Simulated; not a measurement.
# Ag3Ca3As3, r2SCAN: a self-consistent calculation at fixed positions

Program: an electronic-structure code (development build), plane waves with its own PAW datasets. The cell is strained, with displaced atoms. It was generated, and needn't be a real material.

## Input

Lengths are in Å, energies in eV and positions fractional. Keys for the starting density, mixing and convergence are left out.

```yaml
crystal:
  lattice:
    - [7.092762, 0.003234, 0.006576]
    - [-3.54358, 6.14793, -0.007703]
    - [0.003898, -0.003022, 4.20974]
  atoms:
    - { symbol: Ag, position: [0.263473, 0.008835, 0.031852] }
    - { symbol: Ag, position: [0.741822, 0.70603, 0.928169] }
    - { symbol: Ag, position: [0.02165, 0.249927, 0.00071] }
    - { symbol: Ca, position: [0.553685, 0.991697, 0.530912] }
    - { symbol: Ca, position: [0.447429, 0.463411, 0.489443] }
    - { symbol: Ca, position: [0.994599, 0.58108, 0.45572] }
    - { symbol: As, position: [0.341048, 0.690383, 0.977307] }
    - { symbol: As, position: [0.611468, 0.298745, 0.016873] }
    - { symbol: As, position: [0.012129, 0.025435, 0.508448] }
kpoints:
  mp_grid: { grid: [3, 3, 4], shift: [0.0, 0.0, 0.0] }
magnetization:
  spin_polarized: false
scf:
  occupations: { method: fermi_dirac, width: 0.1175 }
  lower_state_search: "off"
hamiltonian:
  pseudopotentials: { kind: paw }
  xc: r2scan
basis:
  ecutwfc: 500
```

## Result

- Free energy: -42876.9014 eV per cell, -4764.1002 eV per atom (its zero depends on the PAW datasets)
- Energy extrapolated to zero smearing: -42876.8957 eV per cell
- Valence electrons: 132
- k-points at the start of the run: 19
- Spin: not polarised

Electrons near each atom are the smooth valence density's integral over a sphere (radii in Å: Ag 1.40, Ca 1.40, As 1.40). The spheres may overlap, only waves up to 11 Å⁻¹ are summed, and the values aren't ionic charges.

| Atom | Electrons |
|---|---|
| Ag 1 | 18.35 |
| Ag 2 | 18.17 |
| Ag 3 | 18.12 |
| Ca 4 | 8.58 |
| Ca 5 | 8.58 |
| Ca 6 | 8.45 |
| As 7 | 14.31 |
| As 8 | 14.44 |
| As 9 | 14.16 |

Long-wave Fourier components of the smooth valence density, as the integral over the cell of the density times exp(-iG·r), in electrons:

| h k l | d, Å | Re | Im |
|---|---|---|---|
| 0 1 0 | 6.149 | 9.61 | -1.48 |
| 1 0 0 | 6.147 | 2.90 | -5.62 |
| 1 -1 0 | 6.142 | 12.2 | -4.64 |
| 0 0 1 | 4.210 | 35.1 | 3.61 |
| 1 1 0 | 3.551 | 7.88 | -23.1 |
| 1 -2 0 | 3.548 | 3.63 | -10.9 |
| 2 -1 0 | 3.546 | 18.3 | 24.5 |
| 1 -1 1 | 3.476 | -8.46 | 1.42 |
| 0 1 -1 | 3.476 | 4.97 | -2.08 |
| 1 0 1 | 3.475 | -14.8 | -6.46 |
| 1 0 -1 | 3.472 | -0.50 | -2.44 |
| 0 1 1 | 3.471 | -10.8 | -3.97 |
| 1 -1 -1 | 3.469 | 1.68 | -10.7 |
| 0 2 0 | 3.075 | -3.53 | -14.2 |

This state isn't known to be the ground state.
